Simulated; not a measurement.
# Si2SRh2, a composed functional: a self-consistent calculation at fixed positions

Program: an electronic-structure code (development build), plane waves with its own PAW datasets. The cell is a known structure type with other elements put in, then strained and with its atoms displaced. It was generated, and needn't be a real material.

## Input

Lengths are in Å, energies in eV and positions fractional. Keys for the starting density, mixing and convergence are left out.

```yaml
crystal:
  lattice:
    - [0.01983, 3.9956, 0.005016]
    - [3.968746, 0.01983, 0.03405]
    - [1.952591, 2.001572, -4.829011]
  atoms:
    - { symbol: Si, position: [0.367454, 0.260987, 0.275255] }
    - { symbol: Si, position: [0.664547, 0.510661, 0.778883] }
    - { symbol: S, position: [0.012881, 0.002074, 0.012631] }
    - { symbol: Rh, position: [0.766947, 0.254347, 0.473303] }
    - { symbol: Rh, position: [0.267701, 0.733952, 0.496234] }
kpoints:
  mp_grid: { grid: [3, 3, 2], shift: [0, 0, 0] }
magnetization:
  spin_polarized: false
scf:
  occupations: { method: fermi_dirac }
hamiltonian:
  pseudopotentials: { kind: paw }
  xc:
    exchange: pbe
    correlation: pbe
    exx: { coeff: 0.122, omega: 0.222 }
basis:
  ecutwfc: 420
```

## Result

The hybrid ran on the mesh above. Its free energy and density were then corrected to a 5×5×4 mesh, by adding the change that a PBE run showed between the two meshes.

- Free energy: -14981.6299 eV per cell, -2996.3260 eV per atom (its zero depends on the PAW datasets)
- Valence electrons: 48
- k-points at the start of the run: 10
- Spin: not polarised

Electrons near each atom are the smooth valence density's integral over a sphere (radii in Å: Si 1.40, S 1.32, Rh 1.40). The spheres may overlap, only waves up to 11 Å⁻¹ are summed, and the values aren't ionic charges.

| Atom | Electrons |
|---|---|
| Si 1 | 4.69 |
| Si 2 | 3.74 |
| S 3 | 5.07 |
| Rh 4 | 16.73 |
| Rh 5 | 16.77 |

Long-wave Fourier components of the smooth valence density, as its integral over the cell times exp(-iG·r), in electrons:

| h k l | d, Å | Re | Im |
|---|---|---|---|
| 0 0 1 | 4.848 | -23.6 | -3.06 |
| 1 0 0 | 3.697 | 1.35 | -0.11 |
| 0 1 0 | 3.695 | 0.07 | -1.65 |
| 1 0 1 | 3.691 | 2.56 | 0.19 |
| 0 1 1 | 3.651 | 1.12 | -1.51 |
| 1 1 1 | 2.830 | -16.6 | -0.04 |
| 1 -1 0 | 2.802 | -16.6 | 1.43 |
| 0 1 -1 | 2.527 | 4.69 | 0.59 |
| 1 0 -1 | 2.516 | 1.42 | 0.27 |
| 1 0 2 | 2.510 | -0.23 | -0.90 |
| 0 1 2 | 2.485 | 3.73 | 0.40 |
| 1 1 0 | 2.459 | 19.1 | -1.57 |
| 1 -1 1 | 2.437 | 19.0 | -1.13 |
| 1 1 2 | 2.429 | 18.9 | 1.61 |

This state isn't known to be the ground state.
